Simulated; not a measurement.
# GeI2, a composed functional: a self-consistent calculation at fixed positions

Program: an electronic-structure code (development build), plane waves with its own PAW datasets. The cell matches entry 9009105 of the Crystallography Open Database, at 1.014 times its volume per atom.

## Input

Lengths are in Å, energies in eV and positions fractional. Keys for the starting density, mixing and convergence are left out.

```yaml
crystal:
  lattice:
    - [2.074481, 3.593101, 0.0]
    - [-2.074481, 3.593101, 0.0]
    - [0.0, 0.0, 6.821174]
  atoms:
    - { symbol: Ge, position: [0.0, 0.0, 0.0] }
    - { symbol: I, position: [0.33333, 0.33334, 0.25] }
    - { symbol: I, position: [0.66667, 0.66666, 0.75] }
kpoints:
  mp_grid: { grid: [5, 5, 3], shift: [0.0, 0.0, 0.0] }
magnetization:
  spin_polarized: false
scf:
  occupations: { method: cold, width: 0.2951 }
  lower_state_search: "off"
hamiltonian:
  pseudopotentials: { kind: paw }
  xc: { exchange: { slater: 0.72, b88: 0.28 }, correlation: vwn5 }
basis:
  ecutwfc: 420
```

## Result

- Free energy: -19099.1744 eV per cell, -6366.3915 eV per atom (its zero depends on the PAW datasets)
- Energy extrapolated to zero smearing: -19099.1744 eV per cell
- Valence electrons: 48
- k-points at the start of the run: 12
- Spin: not polarised

Electrons near each atom are the smooth valence density's integral over a sphere (radii in Å: Ge 1.40, I 1.40). The spheres may overlap, only waves up to 11 Å⁻¹ are summed, and the values aren't ionic charges.

| Atom | Electrons |
|---|---|
| Ge 1 | 12.57 |
| I 2 | 15.10 |
| I 3 | 15.10 |

Long-wave Fourier components of the smooth valence density, as its integral over the cell times exp(-iG·r), in electrons:

| h k l | d, Å | Re | Im |
|---|---|---|---|
| 0 0 1 | 6.821 | 12.7 | 0.00 |
| 0 1 0 | 3.593 | -1.12 | 0.00 |
| 1 0 0 | 3.593 | -1.12 | 0.00 |
| 1 1 0 | 3.593 | -1.12 | 0.00 |
| 0 0 2 | 3.411 | -12.1 | 0.00 |
| 0 1 1 | 3.179 | -8.51 | 0.00 |
| 0 1 -1 | 3.179 | 28.3 | 0.00 |
| 1 0 1 | 3.179 | -8.51 | 0.00 |
| 1 0 -1 | 3.179 | 28.3 | 0.00 |
| 1 1 1 | 3.179 | 28.3 | 0.00 |
| 1 1 -1 | 3.179 | -8.51 | 0.00 |
| 0 1 2 | 2.474 | 16.9 | 0.00 |
| 0 1 -2 | 2.474 | 17.0 | 0.00 |
| 1 0 2 | 2.474 | 16.9 | 0.00 |

This state isn't known to be the ground state.
